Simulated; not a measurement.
# S4C4Pb2N4, a composed functional: a self-consistent calculation at fixed positions

Program: an electronic-structure code (development build), plane waves with its own PAW datasets. The cell is strained, with displaced atoms. It was generated, and needn't be a real material.

## Input

Lengths are in Å, energies in eV and positions fractional. Keys for the starting density, mixing and convergence are left out.

```yaml
crystal:
  lattice:
    - [4.79156, 3.311762, 0.071909]
    - [4.851075, -3.399624, 0.170619]
    - [0.133627, 0.121279, -8.8636]
  atoms:
    - { symbol: S, position: [0.249526, 0.33949, 0.816851] }
    - { symbol: S, position: [0.622449, 0.795751, 0.66639] }
    - { symbol: S, position: [0.785066, 0.628842, 0.170824] }
    - { symbol: S, position: [0.336319, 0.233392, 0.32113] }
    - { symbol: C, position: [0.50835, 0.238995, 0.894763] }
    - { symbol: C, position: [0.738057, 0.510317, 0.602925] }
    - { symbol: C, position: [0.488988, 0.743839, 0.098887] }
    - { symbol: C, position: [0.254764, 0.526618, 0.387925] }
    - { symbol: Pb, position: [0.154746, 0.883685, 0.737714] }
    - { symbol: Pb, position: [0.868603, 0.121348, 0.238511] }
    - { symbol: "N", position: [0.728684, 0.179869, 0.944978] }
    - { symbol: "N", position: [0.850572, 0.277679, 0.564037] }
    - { symbol: "N", position: [0.276994, 0.824104, 0.057085] }
    - { symbol: "N", position: [0.167284, 0.709748, 0.451718] }
kpoints:
  mp_grid: { grid: [4, 3, 2], shift: [0.5, 0.0, 0.5] }
magnetization:
  spin_polarized: false
scf:
  occupations: { method: fermi_dirac }
  lower_state_search: "off"
hamiltonian:
  pseudopotentials: { kind: paw }
  xc: { exchange: r2scan, correlation: pbe }
basis:
  ecutwfc: 500
```

## Result

- Free energy: -30004.1184 eV per cell, -2143.1513 eV per atom (its zero depends on the PAW datasets)
- Energy extrapolated to zero smearing: -30004.1184 eV per cell
- Valence electrons: 88
- k-points at the start of the run: 12
- Spin: not polarised

Electrons near each atom are the smooth valence density's integral over a sphere (radii in Å: S 1.32, C 1.06, Pb 1.40, N 1.02). The spheres may overlap, only waves up to 11 Å⁻¹ are summed, and the values aren't ionic charges.

| Atom | Electrons |
|---|---|
| S 1 | 5.75 |
| S 2 | 5.63 |
| S 3 | 5.46 |
| S 4 | 5.51 |
| C 5 | 4.50 |
| C 6 | 4.22 |
| C 7 | 4.48 |
| C 8 | 4.78 |
| Pb 9 | 11.74 |
| Pb 10 | 11.69 |
| N 11 | 5.03 |
| N 12 | 4.91 |
| N 13 | 5.18 |
| N 14 | 5.35 |

Long-wave Fourier components of the smooth valence density, as the integral over the cell of the density times exp(-iG·r), in electrons:

| h k l | d, Å | Re | Im |
|---|---|---|---|
| 0 0 1 | 8.861 | -0.14 | 0.30 |
| 0 1 0 | 5.554 | 8.03 | -0.45 |
| 1 0 0 | 5.461 | 5.68 | -2.12 |
| 1 1 0 | 4.822 | 19.6 | -2.36 |
| 0 1 -1 | 4.769 | 12.7 | -3.56 |
| 1 0 1 | 4.686 | 1.10 | -0.55 |
| 0 1 1 | 4.646 | 0.94 | -0.19 |
| 1 0 -1 | 4.614 | -15.3 | 4.19 |
| 0 0 2 | 4.431 | -13.2 | -4.20 |
| 1 1 -1 | 4.253 | -2.00 | 0.60 |
| 1 1 1 | 4.218 | 3.89 | -0.07 |
| 0 1 -2 | 3.513 | -23.9 | 3.62 |
| 1 0 2 | 3.470 | 4.86 | -0.31 |
| 0 1 2 | 3.416 | 2.79 | 0.16 |

This state isn't known to be the ground state.
